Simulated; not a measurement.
# OF2, PBE: a self-consistent calculation at fixed positions

Program: an electronic-structure code (development build), plane waves with its own PAW datasets. The system is an isolated atom, molecule or cluster in a periodic box.

## Input

Lengths are in Å, energies in eV and positions fractional. Keys for the starting density, mixing and convergence are left out.

```yaml
crystal:
  lattice:
    - [10.015598, 0.0, 0.0]
    - [0.0, 10.019066, 0.0]
    - [0.0, 0.0, 10.462627]
  atoms:
    - { symbol: O, position: [0.450169034, 0.549986771, 0.500352233] }
    - { symbol: F, position: [0.457978137, 0.450013229, 0.430935006] }
    - { symbol: F, position: [0.549830966, 0.548732702, 0.569064994] }
kpoints:
  mp_grid: { grid: [1, 1, 1], shift: [0.0, 0.0, 0.0] }
magnetization:
  spin_polarized: false
scf:
  occupations: { method: fixed }
  lower_state_search: "off"
hamiltonian:
  pseudopotentials: { kind: paw }
  xc: pbe
basis:
  ecutwfc: 420
```

## Result

- Free energy: -2174.5251 eV per cell, -724.8417 eV per atom (its zero depends on the PAW datasets)
- Valence electrons: 20
- k-points at the start of the run: 1
- Spin: not polarised

Electrons near each atom are the smooth valence density's integral over a sphere (radii in Å: O 0.95, F 0.96). The spheres may overlap, only waves up to 11 Å⁻¹ are summed, and the values aren't ionic charges.

| Atom | Electrons |
|---|---|
| O 1 | 6.53 |
| F 2 | 7.04 |
| F 3 | 7.07 |

Long-wave Fourier components of the smooth valence density, as its integral over the cell times exp(-iG·r), in electrons:

| h k l | d, Å | Re | Im |
|---|---|---|---|
| 0 0 1 | 10.463 | -18.2 | 0.01 |
| 0 1 0 | 10.019 | -18.5 | 1.74 |
| 1 0 0 | 10.016 | -18.6 | -1.47 |
| 0 1 1 | 7.236 | 15.1 | -1.71 |
| 0 1 -1 | 7.236 | 18.5 | -1.67 |
| 1 0 1 | 7.235 | 15.3 | 1.48 |
| 1 0 -1 | 7.235 | 18.5 | 1.42 |
| 1 1 0 | 7.083 | 16.5 | -0.23 |
| 1 -1 0 | 7.083 | 17.8 | 2.91 |
| 1 1 1 | 5.865 | -12.0 | 0.15 |
| 1 1 -1 | 5.865 | -18.2 | 0.26 |
| 1 -1 1 | 5.865 | -16.2 | -2.84 |
| 1 -1 -1 | 5.865 | -16.0 | -2.86 |
| 0 0 2 | 5.231 | 13.5 | -0.02 |

This state isn't known to be the ground state.
